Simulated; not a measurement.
# O6LuSr2Re, a composed functional: a self-consistent calculation at fixed positions

Program: an electronic-structure code (development build), plane waves with its own PAW datasets. The cell is a known structure type with other elements put in, at an estimated volume. It was generated, and needn't be a real material.

## Input

Lengths are in Å, energies in eV and positions fractional. Keys for the starting density, mixing and convergence are left out.

```yaml
crystal:
  lattice:
    - [0.0, 4.069246, 4.069246]
    - [4.069246, 0.0, 4.069246]
    - [4.069246, 4.069246, 0.0]
  atoms:
    - { symbol: O, position: [0.75, 0.25, 0.25] }
    - { symbol: O, position: [0.25, 0.75, 0.25] }
    - { symbol: O, position: [0.25, 0.75, 0.75] }
    - { symbol: O, position: [0.75, 0.25, 0.75] }
    - { symbol: O, position: [0.25, 0.25, 0.75] }
    - { symbol: O, position: [0.75, 0.75, 0.25] }
    - { symbol: Lu, position: [0.5, 0.5, 0.5] }
    - { symbol: Sr, position: [0.25, 0.25, 0.25] }
    - { symbol: Sr, position: [0.75, 0.75, 0.75] }
    - { symbol: Re, position: [0.0, 0.0, 0.0] }
kpoints:
  mp_grid: { grid: [2, 2, 2], shift: [0, 0, 0] }
magnetization:
  spin_polarized: false
scf:
  occupations: { method: fermi_dirac }
hamiltonian:
  pseudopotentials: { kind: paw }
  xc:
    exchange: pbe
    correlation: pbe
    exx: { coeff: 0.15, omega: 0.307 }
basis:
  ecutwfc: 420
```

## Result

The hybrid ran on the mesh above. Its free energy and density were then corrected to a 4×4×4 mesh, by adding the change that a PBE run showed between the two meshes.

- Free energy: -36105.7120 eV per cell, -3610.5712 eV per atom (its zero depends on the PAW datasets)
- Valence electrons: 96
- k-points at the start of the run: 3
- Spin: not polarised

Electrons near each atom are the smooth valence density's integral over a sphere (radii in Å: O 0.95, Lu 1.40, Sr 1.40, Re 1.40). The spheres may overlap, only waves up to 11 Å⁻¹ are summed, and the values aren't ionic charges.

| Atom | Electrons |
|---|---|
| O 1 | 5.75 |
| O 2 | 5.75 |
| O 3 | 5.75 |
| O 4 | 5.75 |
| O 5 | 5.75 |
| O 6 | 5.75 |
| Lu 7 | 24.00 |
| Sr 8 | 7.98 |
| Sr 9 | 7.98 |
| Re 10 | 13.87 |

Long-wave Fourier components of the smooth valence density, as its integral over the cell times exp(-iG·r), in electrons:

| h k l | d, Å | Re | Im |
|---|---|---|---|
| 0 0 1 | 4.699 | -9.75 | 0.00 |
| 0 1 0 | 4.699 | -9.75 | 0.00 |
| 1 0 0 | 4.699 | -9.75 | 0.00 |
| 1 1 1 | 4.699 | -9.75 | 0.00 |
| 0 1 1 | 4.069 | 28.3 | 0.00 |
| 1 0 1 | 4.069 | 28.3 | 0.00 |
| 1 1 0 | 4.069 | 28.3 | 0.00 |
| 0 1 -1 | 2.877 | 24.5 | 0.00 |
| 1 0 -1 | 2.877 | 24.5 | 0.00 |
| 1 1 2 | 2.877 | 24.5 | 0.00 |
| 1 2 1 | 2.877 | 24.5 | 0.00 |
| 1 -1 0 | 2.877 | 24.5 | 0.00 |
| 2 1 1 | 2.877 | 24.5 | 0.00 |
| 0 1 2 | 2.454 | -8.83 | 0.00 |

This state isn't known to be the ground state.
